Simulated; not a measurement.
# Sn6Si2, HSE06: a self-consistent calculation at fixed positions

Program: an electronic-structure code (development build), plane waves with its own PAW datasets. The cell is a known structure type with other elements put in, then strained and with its atoms displaced. It was generated, and needn't be a real material.

## Input

Lengths are in Å, energies in eV and positions fractional. Keys for the starting density, mixing and convergence are left out.

```yaml
crystal:
  lattice:
    - [5.739695, 0.00175, 0.007569]
    - [0.00175, 5.740777, -0.017497]
    - [0.007569, -0.017497, 5.788092]
  atoms:
    - { symbol: Sn, position: [0.251759, 0.99455, 0.498843] }
    - { symbol: Sn, position: [0.502355, 0.758123, 0.007946] }
    - { symbol: Sn, position: [0.752276, 0.990164, 0.496955] }
    - { symbol: Sn, position: [0.501218, 0.24678, 0.995331] }
    - { symbol: Sn, position: [0.994989, 0.503268, 0.757319] }
    - { symbol: Sn, position: [0.005127, 0.49146, 0.249698] }
    - { symbol: Si, position: [0.998371, 0.989857, 0.002767] }
    - { symbol: Si, position: [0.505848, 0.500651, 0.499162] }
kpoints:
  mp_grid: { grid: [2, 2, 2], shift: [0, 0, 0] }
magnetization:
  spin_polarized: false
scf:
  occupations: { method: gaussian, width: 0.0378 }
hamiltonian:
  pseudopotentials: { kind: paw }
  xc: hse06
basis:
  ecutwfc: 420
```

## Result

The hybrid ran on the mesh above. Its free energy and density were then corrected to a 3×3×3 mesh, by adding the change that a PBE run showed between the two meshes.

- Free energy: -37438.5362 eV per cell, -4679.8170 eV per atom (its zero depends on the PAW datasets)
- Valence electrons: 92
- k-points at the start of the run: 8
- Spin: not polarised

Electrons near each atom are the smooth valence density's integral over a sphere (radii in Å: Sn 1.40, Si 1.40). The spheres may overlap, only waves up to 11 Å⁻¹ are summed, and the values aren't ionic charges.

| Atom | Electrons |
|---|---|
| Sn 1 | 12.18 |
| Sn 2 | 12.17 |
| Sn 3 | 12.19 |
| Sn 4 | 12.17 |
| Sn 5 | 12.16 |
| Sn 6 | 12.16 |
| Si 7 | 2.90 |
| Si 8 | 2.88 |

Long-wave Fourier components of the smooth valence density, as its integral over the cell times exp(-iG·r), in electrons:

| h k l | d, Å | Re | Im |
|---|---|---|---|
| 0 0 1 | 5.788 | 0.53 | -0.62 |
| 0 1 0 | 5.741 | 0.84 | 0.91 |
| 1 0 0 | 5.740 | 0.04 | 0.39 |
| 0 1 -1 | 4.088 | -16.1 | -0.55 |
| 1 0 1 | 4.081 | -16.3 | 0.36 |
| 1 0 -1 | 4.070 | -15.3 | 0.02 |
| 0 1 1 | 4.064 | -15.9 | -1.17 |
| 1 1 0 | 4.060 | -17.3 | -0.25 |
| 1 -1 0 | 4.058 | -16.5 | 0.15 |
| 1 -1 1 | 3.332 | 0.75 | -0.08 |
| 1 1 -1 | 3.328 | -0.22 | 0.17 |
| 1 1 1 | 3.320 | -1.59 | 0.19 |
| 1 -1 -1 | 3.313 | -3.27 | 0.00 |
| 0 0 2 | 2.894 | 17.6 | 0.77 |

This state isn't known to be the ground state.
